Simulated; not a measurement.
# Cu2O4H4, r2SCAN +U: a self-consistent calculation at fixed positions

Program: an electronic-structure code (development build), plane waves with its own PAW datasets. The cell is a known structure type with other elements put in, at an estimated volume. It was generated, and needn't be a real material.

## Input

Lengths are in Å, energies in eV and positions fractional. Keys for the starting density, mixing and convergence are left out.

```yaml
crystal:
  lattice:
    - [1.55885667, 2.70001796, 4.72916167]
    - [-1.55885667, 2.70001796, 0.0]
    - [1.55885667, 2.70001796, -4.72916167]
  atoms:
    - { symbol: Cu, position: [0.0, 0.0, 0.0] }
    - { symbol: Cu, position: [0.5, 0.0, 0.5] }
    - { symbol: O, position: [0.27745, 0.3334, 0.05585] }
    - { symbol: O, position: [0.77745, 0.3334, 0.55585] }
    - { symbol: O, position: [0.22255, 0.6666, 0.44415] }
    - { symbol: O, position: [0.72255, 0.6666, 0.94415] }
    - { symbol: H, position: [0.3818, 0.3334, 0.9515] }
    - { symbol: H, position: [0.8818, 0.3334, 0.4515] }
    - { symbol: H, position: [0.1182, 0.6666, 0.5485] }
    - { symbol: H, position: [0.6182, 0.6666, 0.0485] }
kpoints:
  mp_grid: { grid: [4, 7, 4], shift: [0.0, 0.0, 0.0] }
magnetization:
  spin_polarized: true
scf:
  occupations: { method: gaussian, width: 0.0266 }
hamiltonian:
  pseudopotentials: { kind: paw }
  xc: r2scan
  hubbard:
    projectors: all-electron-ortho-atomic
    sites: [{ species: Cu, l: d, u_eff: 3.29 }]
basis:
  ecutwfc: 500
```

## Result

- Free energy: -15597.1749 eV per cell, -1559.7175 eV per atom (its zero depends on the PAW datasets)
- Energy extrapolated to zero smearing: -15597.1749 eV per cell
- Valence electrons: 66
- k-points at the start of the run: 58 (the crystal's symmetry wasn't imposed)
- Spin: collinear
- Total spin moment of the cell: about 2.0 μB

Electrons near each atom are the smooth valence density's integral over a sphere (radii in Å: Cu 1.40, O 0.95, H 0.66). The spheres may overlap, only waves up to 11 Å⁻¹ are summed, and the values aren't ionic charges. The spin moments are the program's own, from other spheres that don't overlap.

| Atom | Electrons | Spin moment, μB |
|---|---|---|
| Cu 1 | 18.71 | 0.78 |
| Cu 2 | 18.71 | 0.78 |
| O 3 | 5.87 | 0.05 |
| O 4 | 5.87 | 0.05 |
| O 5 | 5.87 | 0.05 |
| O 6 | 5.87 | 0.05 |
| H 7 | 1.00 | 0.00 |
| H 8 | 1.00 | 0.00 |
| H 9 | 1.00 | 0.00 |
| H 10 | 1.00 | 0.00 |

Long-wave Fourier components of the smooth valence density, as the integral over the cell of the density times exp(-iG·r), in electrons:

| h k l | d, Å | Re | Im |
|---|---|---|---|
| 1 0 -1 | 4.729 | 34.7 | 0.00 |
| 0 1 1 | 2.961 | -0.02 | 0.00 |
| 1 1 0 | 2.961 | 0.02 | 0.00 |
| 0 1 0 | 2.700 | 18.2 | 0.00 |
| 1 0 1 | 2.700 | 18.2 | 0.00 |
| 1 1 1 | 2.700 | 18.2 | 0.00 |
| 2 0 -2 | 2.365 | 12.2 | 0.00 |
| 0 0 2 | 2.345 | 37.9 | 0.00 |
| 1 1 -1 | 2.345 | 11.6 | 0.00 |
| 1 -1 -1 | 2.345 | 38.0 | 0.00 |
| 2 0 0 | 2.345 | 11.7 | 0.00 |
| 0 1 2 | 2.345 | 11.6 | 0.00 |
| 2 1 0 | 2.345 | 38.0 | 0.00 |
| 1 -1 -2 | 2.217 | -0.13 | 0.00 |

This state isn't known to be the ground state.
